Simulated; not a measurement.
# HoSb3, PBE: a self-consistent calculation at fixed positions

Program: an electronic-structure code (development build), plane waves with its own PAW datasets. The cell is a known structure type with other elements put in, then strained and with its atoms displaced. It was generated, and needn't be a real material.

## Input

Lengths are in Å, energies in eV and positions fractional. Keys for the starting density, mixing and convergence are left out.

```yaml
crystal:
  lattice:
    - [4.638971, -0.031977, 0.001325]
    - [-0.031977, 4.627103, -0.015917]
    - [0.001325, -0.015917, 4.688664]
  atoms:
    - { symbol: Ho, position: [0.989851, 0.969006, 0.02759] }
    - { symbol: Sb, position: [0.03316, 0.485877, 0.506633] }
    - { symbol: Sb, position: [0.489065, 0.954678, 0.468731] }
    - { symbol: Sb, position: [0.512941, 0.524861, 0.94878] }
kpoints:
  mp_grid: { grid: [4, 4, 4], shift: [0.5, 0.5, 0.5] }
magnetization:
  spin_polarized: false
scf:
  occupations: { method: fermi_dirac }
  lower_state_search: "off"
hamiltonian:
  pseudopotentials: { kind: paw }
  xc: pbe
basis:
  ecutwfc: 420
```

## Result

- Free energy: -30771.9182 eV per cell, -7692.9796 eV per atom (its zero depends on the PAW datasets)
- Energy extrapolated to zero smearing: -30771.6076 eV per cell
- Valence electrons: 66
- k-points at the start of the run: 32
- Spin: not polarised

Electrons near each atom are the smooth valence density's integral over a sphere (radii in Å: Ho 1.40, Sb 1.40). The spheres may overlap, only waves up to 11 Å⁻¹ are summed, and the values aren't ionic charges.

| Atom | Electrons |
|---|---|
| Ho 1 | 19.03 |
| Sb 2 | 13.11 |
| Sb 3 | 13.13 |
| Sb 4 | 13.13 |

Long-wave Fourier components of the smooth valence density, as its integral over the cell times exp(-iG·r), in electrons:

| h k l | d, Å | Re | Im |
|---|---|---|---|
| 0 0 1 | 4.689 | 4.72 | -1.08 |
| 1 0 0 | 4.639 | 5.11 | -1.16 |
| 0 1 0 | 4.627 | 4.72 | 7.36 |
| 0 1 -1 | 3.304 | 4.89 | 10.1 |
| 1 -1 0 | 3.299 | 5.34 | 3.63 |
| 1 0 1 | 3.298 | 4.98 | 0.99 |
| 1 0 -1 | 3.297 | 5.25 | 7.54 |
| 0 1 1 | 3.282 | 6.02 | -5.21 |
| 1 1 0 | 3.253 | 4.70 | -0.67 |
| 1 -1 1 | 2.704 | 35.2 | -3.53 |
| 1 -1 -1 | 2.691 | 35.5 | -6.68 |
| 1 1 -1 | 2.679 | 34.0 | 1.66 |
| 1 1 1 | 2.667 | 35.0 | 4.62 |
| 0 0 2 | 2.344 | 29.5 | 2.51 |

This state isn't known to be the ground state.
